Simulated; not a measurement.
# Ag2P2Yb, HSE06: a self-consistent calculation at fixed positions

Program: an electronic-structure code (development build), plane waves with its own PAW datasets. The cell is a known structure type with other elements put in, at an estimated volume. It was generated, and needn't be a real material.

## Input

Lengths are in Å, energies in eV and positions fractional. Keys for the starting density, mixing and convergence are left out.

```yaml
crystal:
  lattice:
    - [2.098436, 3.634595, 0.0]
    - [-2.098436, 3.634595, 0.0]
    - [0.0, 0.0, 7.014548]
  atoms:
    - { symbol: Ag, position: [0.3333, 0.3334, 0.634] }
    - { symbol: Ag, position: [0.6667, 0.6666, 0.366] }
    - { symbol: P, position: [0.3333, 0.3334, 0.2589] }
    - { symbol: P, position: [0.6667, 0.6666, 0.7411] }
    - { symbol: Yb, position: [0.0, 0.0, 0.0] }
kpoints:
  mp_grid: { grid: [3, 3, 2], shift: [0, 0, 0] }
magnetization:
  spin_polarized: false
scf:
  occupations: { method: fermi_dirac }
hamiltonian:
  pseudopotentials: { kind: paw }
  xc: hse06
basis:
  ecutwfc: 420
```

## Result

The hybrid ran on the mesh above. Its free energy and density were then corrected to a 5×5×3 mesh, by adding the change that a PBE run showed between the two meshes.

- Free energy: -30495.2595 eV per cell, -6099.0519 eV per atom (its zero depends on the PAW datasets)
- Valence electrons: 72
- k-points at the start of the run: 8
- Spin: not polarised

Electrons near each atom are the smooth valence density's integral over a sphere (radii in Å: Ag 1.40, P 1.39, Yb 1.40). The spheres may overlap, only waves up to 11 Å⁻¹ are summed, and the values aren't ionic charges.

| Atom | Electrons |
|---|---|
| Ag 1 | 18.17 |
| Ag 2 | 18.17 |
| P 3 | 4.50 |
| P 4 | 4.50 |
| Yb 5 | 22.01 |

Long-wave Fourier components of the smooth valence density, as its integral over the cell times exp(-iG·r), in electrons:

| h k l | d, Å | Re | Im |
|---|---|---|---|
| 0 0 1 | 7.014 | -1.76 | 0.00 |
| 0 1 0 | 3.635 | 1.45 | 0.00 |
| 1 0 0 | 3.635 | 1.47 | 0.00 |
| 1 1 0 | 3.635 | 1.47 | 0.00 |
| 0 0 2 | 3.507 | 10.1 | 0.00 |
| 0 1 1 | 3.227 | 39.7 | 0.00 |
| 0 1 -1 | 3.227 | 12.5 | 0.00 |
| 1 1 1 | 3.227 | 12.5 | 0.00 |
| 1 1 -1 | 3.227 | 39.7 | 0.00 |
| 1 0 1 | 3.227 | 39.7 | 0.00 |
| 1 0 -1 | 3.227 | 12.5 | 0.00 |
| 0 1 2 | 2.524 | -1.57 | 0.00 |
| 0 1 -2 | 2.524 | 35.7 | 0.00 |
| 1 0 2 | 2.524 | -1.58 | 0.00 |

This state isn't known to be the ground state.
